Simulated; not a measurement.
# Sr2Ni2O4, r2SCAN +U: a self-consistent calculation at fixed positions

Program: an electronic-structure code (development build), plane waves with its own PAW datasets. The cell is strained, with displaced atoms. It was generated, and needn't be a real material.

## Input

Lengths are in Å, energies in eV and positions fractional. Keys for the starting density, mixing and convergence are left out.

```yaml
crystal:
  lattice:
    - [3.574234, -0.038673, -0.02712]
    - [1.875467, -8.238886, 0.004691]
    - [0.029649, 0.008734, -3.623045]
  atoms:
    - { symbol: Sr, position: [0.324906, 0.340455, 0.800538] }
    - { symbol: Sr, position: [0.616756, 0.678791, 0.272936] }
    - { symbol: Ni, position: [0.002313, 0.899, 0.72768], spin: 2.0 }
    - { symbol: Ni, position: [0.980616, 0.114185, 0.251615], spin: -2.0 }
    - { symbol: O, position: [0.968225, 0.119877, 0.710619] }
    - { symbol: O, position: [0.018788, 0.875178, 0.260832] }
    - { symbol: O, position: [0.166328, 0.655279, 0.788016] }
    - { symbol: O, position: [0.773057, 0.383909, 0.215242] }
kpoints:
  mp_grid: { grid: [5, 3, 5], shift: [0.0, 0.5, 0.5] }
magnetization:
  spin_polarized: true
scf:
  occupations: { method: fermi_dirac, width: 0.1393 }
hamiltonian:
  pseudopotentials: { kind: paw }
  xc: r2scan
  hubbard:
    projectors: all-electron-ortho-atomic
    sites: [{ species: Ni, l: d, u_eff: 2.59 }]
total_charge: 1
basis:
  ecutwfc: 500
```

## Result

- Free energy: -21086.7720 eV per cell, -2635.8465 eV per atom (its zero depends on the PAW datasets)
- Energy extrapolated to zero smearing: -21086.7244 eV per cell
- Valence electrons: 79
- k-points at the start of the run: 38
- Spin: collinear
- Total spin moment of the cell: about -0.3 μB

Electrons near each atom are the smooth valence density's integral over a sphere (radii in Å: Sr 1.40, Ni 1.38, O 0.95). The spheres may overlap, only waves up to 11 Å⁻¹ are summed, and the values aren't ionic charges. The spin moments are the program's own, from other spheres that don't overlap.

| Atom | Electrons | Spin moment, μB |
|---|---|---|
| Sr 1 | 8.16 | 0.00 |
| Sr 2 | 8.21 | 0.00 |
| Ni 3 | 18.53 | 1.23 |
| Ni 4 | 18.28 | -1.40 |
| O 5 | 5.87 | -0.05 |
| O 6 | 5.83 | -0.06 |
| O 7 | 5.61 | 0.03 |
| O 8 | 5.62 | 0.03 |

Long-wave Fourier components of the smooth valence density, as its integral over the cell times exp(-iG·r), in electrons:

| h k l | d, Å | Re | Im |
|---|---|---|---|
| 0 1 0 | 8.218 | 18.7 | 0.52 |
| 0 2 0 | 4.109 | -1.20 | 0.74 |
| 0 0 1 | 3.623 | -0.53 | -0.69 |
| 1 1 0 | 3.507 | 32.1 | 0.46 |
| 1 0 0 | 3.476 | 34.7 | 1.37 |
| 0 1 -1 | 3.321 | 4.20 | -3.35 |
| 0 1 1 | 3.309 | -13.7 | -1.26 |
| 1 2 0 | 3.023 | 9.76 | 0.99 |
| 1 -1 0 | 2.964 | 25.8 | 1.61 |
| 0 3 0 | 2.739 | -1.89 | -2.87 |
| 0 2 -1 | 2.724 | 14.2 | -0.37 |
| 0 2 1 | 2.711 | -16.3 | 1.98 |
| 1 1 1 | 2.538 | -24.9 | -0.31 |
| 1 0 1 | 2.529 | 10.7 | 0.80 |

This state isn't known to be the ground state.
